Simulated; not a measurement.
# TaO2, PBEsol: a self-consistent calculation at fixed positions

Program: an electronic-structure code (development build), plane waves with its own PAW datasets. The cell is a known structure type with other elements put in, at an estimated volume. It was generated, and needn't be a real material.

## Input

Lengths are in Å, energies in eV and positions fractional. Keys for the starting density, mixing and convergence are left out.

```yaml
crystal:
  lattice:
    - [0.0, 2.553175, 2.553175]
    - [2.553175, 0.0, 2.553175]
    - [2.553175, 2.553175, 0.0]
  atoms:
    - { symbol: Ta, position: [0.0, 0.0, 0.0] }
    - { symbol: O, position: [0.25, 0.25, 0.25] }
    - { symbol: O, position: [0.75, 0.75, 0.75] }
kpoints:
  mp_grid: { grid: [6, 6, 6], shift: [0.0, 0.0, 0.0] }
magnetization:
  spin_polarized: false
scf:
  occupations: { method: fermi_dirac }
  lower_state_search: "off"
hamiltonian:
  pseudopotentials: { kind: paw }
  xc: pbesol
basis:
  ecutwfc: 420
```

## Result

- Free energy: -10930.1054 eV per cell, -3643.3685 eV per atom (its zero depends on the PAW datasets)
- Energy extrapolated to zero smearing: -10930.0407 eV per cell
- Valence electrons: 25
- k-points at the start of the run: 16
- Spin: not polarised

Electrons near each atom are the smooth valence density's integral over a sphere (radii in Å: Ta 1.40, O 0.95). The spheres may overlap, only waves up to 11 Å⁻¹ are summed, and the values aren't ionic charges.

| Atom | Electrons |
|---|---|
| Ta 1 | 11.15 |
| O 2 | 5.73 |
| O 3 | 5.73 |

Long-wave Fourier components of the smooth valence density, as the integral over the cell of the density times exp(-iG·r), in electrons:

| h k l | d, Å | Re | Im |
|---|---|---|---|
| 0 0 1 | 2.948 | 6.33 | 0.00 |
| 0 1 0 | 2.948 | 6.33 | 0.00 |
| 1 0 0 | 2.948 | 6.33 | 0.00 |
| 1 1 1 | 2.948 | 6.33 | 0.00 |
| 0 1 1 | 2.553 | -2.67 | 0.00 |
| 1 0 1 | 2.553 | -2.67 | 0.00 |
| 1 1 0 | 2.553 | -2.67 | 0.00 |
| 0 1 -1 | 1.805 | 7.92 | 0.00 |
| 1 0 -1 | 1.805 | 7.92 | 0.00 |
| 1 1 2 | 1.805 | 7.92 | 0.00 |
| 1 2 1 | 1.805 | 7.92 | 0.00 |
| 1 -1 0 | 1.805 | 7.92 | 0.00 |
| 2 1 1 | 1.805 | 7.92 | 0.00 |
| 1 1 -1 | 1.540 | 1.72 | 0.00 |

This state isn't known to be the ground state.
